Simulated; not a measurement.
# B7Be4Hg, r2SCAN with spin-orbit coupling: a self-consistent calculation at fixed positions

Program: an electronic-structure code (development build), plane waves with its own PAW datasets. The cell is a known structure type with other elements put in, at an estimated volume. It was generated, and needn't be a real material.

## Input

Lengths are in Å, energies in eV and positions fractional. Keys for the starting density, mixing and convergence are left out.

```yaml
crystal:
  lattice:
    - [0.0, 3.646516, 3.646516]
    - [3.646516, 0.0, 3.646516]
    - [3.646516, 3.646516, 0.0]
  atoms:
    - { symbol: B, position: [0.75, 0.75, 0.75] }
    - { symbol: B, position: [0.7468, 0.2532, 0.2532] }
    - { symbol: B, position: [0.7468, 0.2532, 0.7468] }
    - { symbol: B, position: [0.2532, 0.7468, 0.7468] }
    - { symbol: B, position: [0.2532, 0.7468, 0.2532] }
    - { symbol: B, position: [0.7468, 0.7468, 0.2532] }
    - { symbol: B, position: [0.2532, 0.2532, 0.7468] }
    - { symbol: Be, position: [0.627, 0.627, 0.627] }
    - { symbol: Be, position: [0.119, 0.627, 0.627] }
    - { symbol: Be, position: [0.627, 0.627, 0.119] }
    - { symbol: Be, position: [0.627, 0.119, 0.627] }
    - { symbol: Hg, position: [0.0, 0.0, 0.0] }
kpoints:
  mp_grid: { grid: [4, 4, 4], shift: [0.0, 0.0, 0.0] }
magnetization:
  noncollinear: true
  spin_orbit: true
scf:
  occupations: { method: fermi_dirac }
hamiltonian:
  pseudopotentials: { kind: paw_fr }
  xc: r2scan
basis:
  ecutwfc: 500
```

## Result

- Free energy: -15230.9283 eV per cell, -1269.2440 eV per atom (its zero depends on the PAW datasets)
- Energy extrapolated to zero smearing: -15230.8495 eV per cell
- Valence electrons: 49
- k-points at the start of the run: 8
- Spin: spinor wavefunctions, with every site's spin moment under 0.01 μB

Electrons near each atom are the smooth valence density's integral over a sphere (radii in Å: B 1.15, Be 1.31, Hg 1.40). The spheres may overlap, only waves up to 11 Å⁻¹ are summed, and the values aren't ionic charges.

| Atom | Electrons |
|---|---|
| B 1 | 3.45 |
| B 2 | 3.46 |
| B 3 | 3.46 |
| B 4 | 3.46 |
| B 5 | 3.46 |
| B 6 | 3.46 |
| B 7 | 3.46 |
| Be 8 | 4.21 |
| Be 9 | 4.21 |
| Be 10 | 4.21 |
| Be 11 | 4.21 |
| Hg 12 | 20.78 |

Long-wave Fourier components of the smooth valence density, as its integral over the cell times exp(-iG·r), in electrons:

| h k l | d, Å | Re | Im |
|---|---|---|---|
| 0 0 1 | 4.211 | 13.3 | 3.93 |
| 0 1 0 | 4.211 | 13.3 | 3.93 |
| 1 0 0 | 4.211 | 13.3 | 3.93 |
| 1 1 1 | 4.211 | 13.3 | -3.93 |
| 0 1 1 | 3.647 | 15.9 | 0.00 |
| 1 0 1 | 3.647 | 15.9 | 0.00 |
| 1 1 0 | 3.647 | 15.9 | 0.00 |
| 0 1 -1 | 2.579 | 9.65 | 0.00 |
| 1 0 -1 | 2.579 | 9.65 | 0.00 |
| 1 1 2 | 2.579 | 9.65 | 0.00 |
| 1 2 1 | 2.579 | 9.65 | 0.00 |
| 1 -1 0 | 2.579 | 9.65 | 0.00 |
| 2 1 1 | 2.579 | 9.65 | 0.00 |
| 0 1 2 | 2.199 | 9.31 | -0.19 |

This state isn't known to be the ground state.
